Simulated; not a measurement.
# Se2Nd2, r2SCAN: a self-consistent calculation at fixed positions

Program: an electronic-structure code (development build), plane waves with its own PAW datasets. The cell matches entry 1539309 of the Crystallography Open Database, at 1.048 times its volume per atom.

## Input

Lengths are in Å, energies in eV and positions fractional. Keys for the starting density, mixing and convergence are left out.

```yaml
crystal:
  lattice:
    - [0.0, 3.00206521, 3.00206521]
    - [6.00413042, 0.0, 6.00413042]
    - [3.00206521, 3.00206521, 0.0]
  atoms:
    - { symbol: Se, position: [0.5, 0.25, 0.5] }
    - { symbol: Se, position: [0.5, 0.75, 0.5] }
    - { symbol: Nd, position: [0.0, 0.0, 0.0], spin: 3.0 }
    - { symbol: Nd, position: [0.0, 0.5, 0.0], spin: 3.0 }
kpoints:
  mp_grid: { grid: [5, 3, 5], shift: [0.0, 0.0, 0.0] }
magnetization:
  spin_polarized: true
scf:
  occupations: { method: fermi_dirac, width: 0.0359 }
hamiltonian:
  pseudopotentials: { kind: paw }
  xc: r2scan
basis:
  ecutwfc: 500
```

## Result

- Free energy: -25656.1337 eV per cell, -6414.0334 eV per atom (its zero depends on the PAW datasets)
- Energy extrapolated to zero smearing: -25656.1236 eV per cell
- Valence electrons: 60
- k-points at the start of the run: 38 (the crystal's symmetry wasn't imposed)
- Spin: collinear
- Total spin moment of the cell: about 7.7 μB

Electrons near each atom are the smooth valence density's integral over a sphere (radii in Å: Se 1.40, Nd 1.40). The spheres may overlap, only waves up to 11 Å⁻¹ are summed, and the values aren't ionic charges. The spin moments are the program's own, from other spheres that don't overlap.

| Atom | Electrons | Spin moment, μB |
|---|---|---|
| Se 1 | 15.26 | -0.04 |
| Se 2 | 15.26 | -0.04 |
| Nd 3 | 11.60 | 3.58 |
| Nd 4 | 11.60 | 3.57 |

Long-wave Fourier components of the smooth valence density, as its integral over the cell times exp(-iG·r), in electrons:

| h k l | d, Å | Re | Im |
|---|---|---|---|
| 0 0 1 | 3.466 | -8.30 | 0.00 |
| 0 2 0 | 3.466 | -8.30 | 0.00 |
| 1 0 0 | 3.466 | -8.30 | 0.00 |
| 1 2 1 | 3.466 | -8.31 | 0.00 |
| 0 2 1 | 3.002 | 35.3 | 0.00 |
| 1 0 1 | 3.002 | 35.3 | 0.00 |
| 1 2 0 | 3.002 | 35.3 | 0.00 |
| 0 2 -1 | 2.123 | 24.0 | 0.00 |
| 1 0 -1 | 2.123 | 24.0 | 0.00 |
| 1 2 2 | 2.123 | 24.0 | 0.00 |
| 1 4 1 | 2.123 | 24.0 | 0.00 |
| 1 -2 0 | 2.123 | 24.0 | 0.00 |
| 2 2 1 | 2.123 | 24.0 | 0.00 |
| 1 2 -1 | 1.810 | -8.89 | 0.00 |

This state isn't known to be the ground state. An open f shell has many self-consistent states, and a run often ends in a higher one.
